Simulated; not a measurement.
# Ce2C4Co2, PBE: a self-consistent calculation at fixed positions

Program: an electronic-structure code (development build), plane waves with its own PAW datasets. The cell matches entry 1539820 of the Crystallography Open Database, at 0.986 times its volume per atom.

## Input

Lengths are in Å, energies in eV and positions fractional. Keys for the starting density, mixing and convergence are left out.

```yaml
crystal:
  lattice:
    - [3.7095429, 2.67987729, 0.0]
    - [3.7095429, -2.67987729, 0.0]
    - [1.09936819, 0.0, -5.24864245]
  atoms:
    - { symbol: Ce, position: [0.073, 0.927, 0.0] }
    - { symbol: Ce, position: [0.927, 0.073, 0.5] }
    - { symbol: C, position: [0.593, 0.963, 0.172] }
    - { symbol: C, position: [0.963, 0.593, 0.672] }
    - { symbol: Co, position: [0.7654, 0.6224, 0.9425] }
    - { symbol: Co, position: [0.6224, 0.7654, 0.4425] }
    - { symbol: C, position: [0.853, 0.997, 0.019] }
    - { symbol: C, position: [0.997, 0.853, 0.519] }
kpoints:
  mp_grid: { grid: [4, 4, 4], shift: [0.0, 0.0, 0.0] }
magnetization:
  spin_polarized: true
scf:
  occupations: { method: tetrahedron }
hamiltonian:
  pseudopotentials: { kind: paw }
  xc: pbe
basis:
  ecutwfc: 420
```

## Result

- Free energy: -24226.2529 eV per cell, -3028.2816 eV per atom (its zero depends on the PAW datasets)
- Valence electrons: 74
- k-points at the start of the run: 24
- Spin: collinear, with every site's spin moment under 0.01 μB

Electrons near each atom are the smooth valence density's integral over a sphere (radii in Å: Ce 1.40, C 1.06, Co 1.39). The spheres may overlap, only waves up to 11 Å⁻¹ are summed, and the values aren't ionic charges.

| Atom | Electrons |
|---|---|
| Ce 1 | 13.04 |
| Ce 2 | 13.04 |
| C 3 | 4.70 |
| C 4 | 4.70 |
| Co 5 | 17.95 |
| Co 6 | 17.95 |
| C 7 | 7.87 |
| C 8 | 7.87 |

Long-wave Fourier components of the smooth valence density, as its integral over the cell times exp(-iG·r), in electrons:

| h k l | d, Å | Re | Im |
|---|---|---|---|
| 1 0 0 | 4.312 | 10.3 | 29.7 |
| 0 1 0 | 4.312 | 10.3 | 29.7 |
| 1 1 0 | 3.631 | -10.0 | -10.9 |
| 1 0 1 | 3.551 | 6.62 | 9.56 |
| 0 1 1 | 3.551 | -6.62 | -9.56 |
| 0 1 -1 | 3.149 | -7.24 | 6.47 |
| 1 0 -1 | 3.149 | 7.24 | -6.47 |
| 1 -1 0 | 2.680 | 20.2 | 0.00 |
| 0 0 2 | 2.624 | 27.5 | 11.2 |
| 1 -1 1 | 2.387 | 8.70 | -16.5 |
| 1 -1 -1 | 2.387 | -8.70 | -16.5 |
| 0 1 2 | 2.374 | -7.06 | 9.29 |
| 1 0 2 | 2.374 | -7.06 | 9.29 |
| 1 1 2 | 2.370 | 9.07 | -16.8 |

This state isn't known to be the ground state. An open f shell has many self-consistent states, and a run often ends in a higher one.
